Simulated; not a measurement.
# K4Zr2, PBE: a self-consistent calculation at fixed positions

Program: an electronic-structure code (development build), plane waves with its own PAW datasets. The cell is strained, with displaced atoms. It was generated, and needn't be a real material.

## Input

Lengths are in Å, energies in eV and positions fractional. Keys for the starting density, mixing and convergence are left out.

```yaml
crystal:
  lattice:
    - [3.215612, 5.573521, -0.000578]
    - [3.220637, -5.576425, -0.001231]
    - [0.001908, -0.000398, -6.787435]
  atoms:
    - { symbol: K, position: [0.675462, 0.338419, 0.741449] }
    - { symbol: K, position: [0.42568, 0.784199, 0.257] }
    - { symbol: Zr, position: [0.386435, 0.698682, 0.774121] }
    - { symbol: Zr, position: [0.705079, 0.334543, 0.287422] }
    - { symbol: K, position: [0.091835, 0.025871, 0.946346] }
    - { symbol: K, position: [0.109768, 0.010418, 0.484293] }
kpoints:
  mp_grid: { grid: [3, 3, 3], shift: [0.5, 0.0, 0.0] }
magnetization:
  spin_polarized: false
scf:
  occupations: { method: fermi_dirac, width: 0.0131 }
  lower_state_search: "off"
hamiltonian:
  pseudopotentials: { kind: paw }
  xc: pbe
basis:
  ecutwfc: 420
```

## Result

- Free energy: -14509.2366 eV per cell, -2418.2061 eV per atom (its zero depends on the PAW datasets)
- Energy extrapolated to zero smearing: -14509.2339 eV per cell
- Valence electrons: 60
- k-points at the start of the run: 14
- Spin: not polarised

Electrons near each atom are the smooth valence density's integral over a sphere (radii in Å: K 1.40, Zr 1.40). The spheres may overlap, only waves up to 11 Å⁻¹ are summed, and the values aren't ionic charges.

| Atom | Electrons |
|---|---|
| K 1 | 7.91 |
| K 2 | 7.92 |
| Zr 3 | 9.79 |
| Zr 4 | 9.81 |
| K 5 | 7.86 |
| K 6 | 7.87 |

Long-wave Fourier components of the smooth valence density, as its integral over the cell times exp(-iG·r), in electrons:

| h k l | d, Å | Re | Im |
|---|---|---|---|
| 0 0 1 | 6.787 | -2.01 | 1.96 |
| 0 1 0 | 5.576 | 4.31 | 0.07 |
| 1 -1 0 | 5.575 | -5.99 | -5.85 |
| 1 0 0 | 5.572 | -7.93 | -2.44 |
| 0 1 1 | 4.310 | -2.01 | 0.41 |
| 1 -1 -1 | 4.308 | 3.62 | -0.59 |
| 1 -1 1 | 4.308 | -0.53 | 8.29 |
| 1 0 1 | 4.308 | 5.03 | -1.70 |
| 0 1 -1 | 4.308 | 2.60 | 4.01 |
| 1 0 -1 | 4.306 | -4.67 | -2.34 |
| 0 0 2 | 3.394 | -13.1 | 9.37 |
| 1 -2 0 | 3.220 | 30.5 | -0.95 |
| 1 1 0 | 3.218 | 25.8 | -17.5 |
| 2 -1 0 | 3.217 | 25.6 | -17.8 |

This state isn't known to be the ground state.
